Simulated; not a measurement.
# CrF6Mg, r2SCAN: a self-consistent calculation at fixed positions

Program: an electronic-structure code (development build), plane waves with its own PAW datasets. The cell is strained, with displaced atoms. It was generated, and needn't be a real material.

## Input

Lengths are in Å, energies in eV and positions fractional. Keys for the starting density, mixing and convergence are left out.

```yaml
crystal:
  lattice:
    - [5.021139, -0.000999, -0.008383]
    - [-2.511435, 4.340442, -0.000909]
    - [-0.006637, -2.89836, 4.326677]
  atoms:
    - { symbol: Cr, position: [0.987899, 0.96642, 0.988587] }
    - { symbol: F, position: [0.266838, 0.918594, 0.77021] }
    - { symbol: F, position: [0.848589, 0.100002, 0.730384] }
    - { symbol: F, position: [0.650643, 0.515634, 0.736401] }
    - { symbol: F, position: [0.745153, 0.110973, 0.230444] }
    - { symbol: F, position: [0.183544, 0.94881, 0.275156] }
    - { symbol: F, position: [0.346433, 0.473581, 0.228665] }
    - { symbol: Mg, position: [0.490482, 0.012797, 0.509145] }
kpoints:
  mp_grid: { grid: [5, 5, 4], shift: [0.5, 0.5, 0.0] }
magnetization:
  spin_polarized: true
scf:
  occupations: { method: fermi_dirac }
hamiltonian:
  pseudopotentials: { kind: paw }
  xc: r2scan
basis:
  ecutwfc: 500
```

## Result

- Free energy: -10174.5328 eV per cell, -1271.8166 eV per atom (its zero depends on the PAW datasets)
- Energy extrapolated to zero smearing: -10174.5221 eV per cell
- Valence electrons: 66
- k-points at the start of the run: 51
- Spin: collinear
- Total spin moment of the cell: about 2.0 μB

Electrons near each atom are the smooth valence density's integral over a sphere (radii in Å: Cr 1.40, F 0.96, Mg 1.40). The spheres may overlap, only waves up to 11 Å⁻¹ are summed, and the values aren't ionic charges. The spin moments are the program's own, from other spheres that don't overlap.

| Atom | Electrons | Spin moment, μB |
|---|---|---|
| Cr 1 | 14.69 | 1.58 |
| F 2 | 6.78 | 0.00 |
| F 3 | 6.76 | 0.01 |
| F 4 | 6.81 | 0.00 |
| F 5 | 6.73 | -0.02 |
| F 6 | 6.82 | 0.04 |
| F 7 | 6.73 | -0.02 |
| Mg 8 | 10.83 | 0.00 |

Long-wave Fourier components of the smooth valence density, as its integral over the cell times exp(-iG·r), in electrons:

| h k l | d, Å | Re | Im |
|---|---|---|---|
| 0 0 1 | 4.323 | 2.89 | 1.26 |
| 1 -1 0 | 4.124 | 3.92 | -3.04 |
| 0 1 -1 | 4.119 | 5.01 | 1.68 |
| 1 0 0 | 4.115 | 0.86 | -0.34 |
| 1 0 -1 | 3.617 | 24.5 | -0.44 |
| 1 -1 1 | 3.608 | 22.7 | 0.75 |
| 0 1 0 | 3.603 | 25.8 | -1.48 |
| 1 -1 -1 | 2.601 | 8.77 | 0.81 |
| 0 1 -2 | 2.600 | 10.8 | 0.40 |
| 1 0 1 | 2.594 | 6.99 | 0.95 |
| 2 -1 0 | 2.511 | 0.86 | 1.08 |
| 1 -2 1 | 2.507 | 1.26 | -2.74 |
| 1 1 -1 | 2.506 | 2.21 | 2.55 |
| 1 0 -2 | 2.231 | -1.43 | -2.23 |

This state isn't known to be the ground state.
